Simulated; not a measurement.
# Bi2Cd2I2Se4, r2SCAN: a self-consistent calculation at fixed positions

Program: an electronic-structure code (development build), plane waves with its own PAW datasets. The cell matches entry 4001496 of the Crystallography Open Database, at 0.989 times its volume per atom.

## Input

Lengths are in Å, energies in eV and positions fractional. Keys for the starting density, mixing and convergence are left out.

```yaml
crystal:
  lattice:
    - [0.0, 4.176528, 0.0]
    - [6.804293, -2.088264, 0.0]
    - [0.155972, 0.0, -10.154184]
  atoms:
    - { symbol: Bi, position: [0.28679, 0.57358, 0.31286] }
    - { symbol: Bi, position: [0.71321, 0.42642, 0.68714] }
    - { symbol: Cd, position: [0.0, 0.0, 0.5] }
    - { symbol: Cd, position: [0.0, 0.0, 0.0] }
    - { symbol: I, position: [0.36088, 0.72176, 0.9234] }
    - { symbol: I, position: [0.63912, 0.27824, 0.0766] }
    - { symbol: Se, position: [0.92128, 0.84256, 0.25835] }
    - { symbol: Se, position: [0.07872, 0.15744, 0.74165] }
    - { symbol: Se, position: [0.35803, 0.71606, 0.55798] }
    - { symbol: Se, position: [0.64197, 0.28394, 0.44202] }
kpoints:
  mp_grid: { grid: [5, 3, 2], shift: [0.0, 0.0, 0.5] }
magnetization:
  spin_polarized: false
scf:
  occupations: { method: fermi_dirac }
  lower_state_search: "off"
hamiltonian:
  pseudopotentials: { kind: paw }
  xc: r2scan
basis:
  ecutwfc: 500
```

## Result

- Free energy: -78332.7581 eV per cell, -7833.2758 eV per atom (its zero depends on the PAW datasets)
- Energy extrapolated to zero smearing: -78332.7581 eV per cell
- Valence electrons: 168
- k-points at the start of the run: 15
- Spin: not polarised

Electrons near each atom are the smooth valence density's integral over a sphere (radii in Å: Bi 1.40, Cd 1.40, I 1.40, Se 1.40). The spheres may overlap, only waves up to 11 Å⁻¹ are summed, and the values aren't ionic charges.

| Atom | Electrons |
|---|---|
| Bi 1 | 12.66 |
| Bi 2 | 12.66 |
| Cd 3 | 18.61 |
| Cd 4 | 18.60 |
| I 5 | 15.13 |
| I 6 | 15.13 |
| Se 7 | 15.04 |
| Se 8 | 15.04 |
| Se 9 | 15.04 |
| Se 10 | 15.04 |

Long-wave Fourier components of the smooth valence density, as its integral over the cell times exp(-iG·r), in electrons:

| h k l | d, Å | Re | Im |
|---|---|---|---|
| 0 0 1 | 10.154 | -12.5 | 0.00 |
| 0 1 0 | 6.803 | 18.0 | 0.00 |
| 0 1 1 | 5.693 | 19.1 | 0.00 |
| 0 1 -1 | 5.612 | -1.98 | 0.00 |
| 0 0 2 | 5.077 | 27.0 | 0.00 |
| 0 1 2 | 4.099 | 11.4 | 0.00 |
| 0 1 -2 | 4.039 | 35.8 | 0.00 |
| 1 0 0 | 3.993 | 17.1 | 0.00 |
| 1 -1 0 | 3.993 | 17.1 | 0.00 |
| 1 0 1 | 3.721 | 11.3 | 0.00 |
| 1 -1 -1 | 3.721 | 11.3 | 0.00 |
| 1 0 -1 | 3.710 | -8.49 | 0.00 |
| 1 -1 1 | 3.710 | -8.49 | 0.00 |
| 0 2 0 | 3.402 | -12.2 | 0.00 |

This state isn't known to be the ground state.
